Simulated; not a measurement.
# K2OsCl6, PBE: a self-consistent calculation at fixed positions

Program: an electronic-structure code (development build), plane waves with its own PAW datasets. The cell is disordered. It was generated, and needn't be a real material.

## Input

Lengths are in Å, energies in eV and positions fractional. Keys for the starting density, mixing and convergence are left out.

```yaml
crystal:
  lattice:
    - [5.919709, -0.212235, 0.73669]
    - [0.117702, 6.689403, 0.554734]
    - [0.078371, 0.810035, 6.714548]
  atoms:
    - { symbol: K, position: [0.67453, 0.770188, 0.832628] }
    - { symbol: K, position: [0.724019, 0.342149, 0.506535] }
    - { symbol: Os, position: [0.137031, 0.523207, 0.065087] }
    - { symbol: Cl, position: [0.162732, 0.252575, 0.774619] }
    - { symbol: Cl, position: [0.238183, 0.199698, 0.399747] }
    - { symbol: Cl, position: [0.820532, 0.134994, 0.064755] }
    - { symbol: Cl, position: [0.944169, 0.812841, 0.316694] }
    - { symbol: Cl, position: [0.172274, 0.645158, 0.614012] }
    - { symbol: Cl, position: [0.37815, 0.076817, 0.072335] }
kpoints:
  mp_grid: { grid: [3, 3, 3], shift: [0.5, 0.0, 0.0] }
magnetization:
  spin_polarized: false
scf:
  occupations: { method: fermi_dirac }
  lower_state_search: "off"
hamiltonian:
  pseudopotentials: { kind: paw }
  xc: pbe
basis:
  ecutwfc: 420
```

## Result

- Free energy: -20934.4932 eV per cell, -2326.0548 eV per atom (its zero depends on the PAW datasets)
- Energy extrapolated to zero smearing: -20934.2886 eV per cell
- Valence electrons: 76
- k-points at the start of the run: 14
- Spin: not polarised

Electrons near each atom are the smooth valence density's integral over a sphere (radii in Å: K 1.40, Os 1.40, Cl 1.28). The spheres may overlap, only waves up to 11 Å⁻¹ are summed, and the values aren't ionic charges.

| Atom | Electrons |
|---|---|
| K 1 | 7.80 |
| K 2 | 7.79 |
| Os 3 | 14.12 |
| Cl 4 | 6.08 |
| Cl 5 | 6.08 |
| Cl 6 | 6.08 |
| Cl 7 | 6.07 |
| Cl 8 | 6.09 |
| Cl 9 | 6.09 |

Long-wave Fourier components of the smooth valence density, as the integral over the cell of the density times exp(-iG·r), in electrons:

| h k l | d, Å | Re | Im |
|---|---|---|---|
| 0 1 0 | 6.572 | -7.20 | -5.57 |
| 0 0 1 | 6.565 | 9.06 | -2.97 |
| 1 0 0 | 5.915 | 14.4 | -9.36 |
| 0 1 1 | 5.207 | -3.00 | -0.40 |
| 1 0 1 | 4.721 | -0.94 | -10.3 |
| 1 -1 0 | 4.475 | -4.61 | 5.57 |
| 1 1 0 | 4.322 | -13.1 | 10.3 |
| 0 1 -1 | 4.232 | 3.87 | 5.54 |
| 1 0 -1 | 4.128 | 4.34 | 0.64 |
| 1 1 1 | 4.070 | -4.19 | 3.70 |
| 1 -1 -1 | 3.764 | 2.08 | 10.1 |
| 1 -1 1 | 3.635 | -10.9 | 17.9 |
| 0 2 0 | 3.286 | -7.16 | -6.67 |
| 0 0 2 | 3.283 | 9.93 | -4.81 |

This state isn't known to be the ground state.
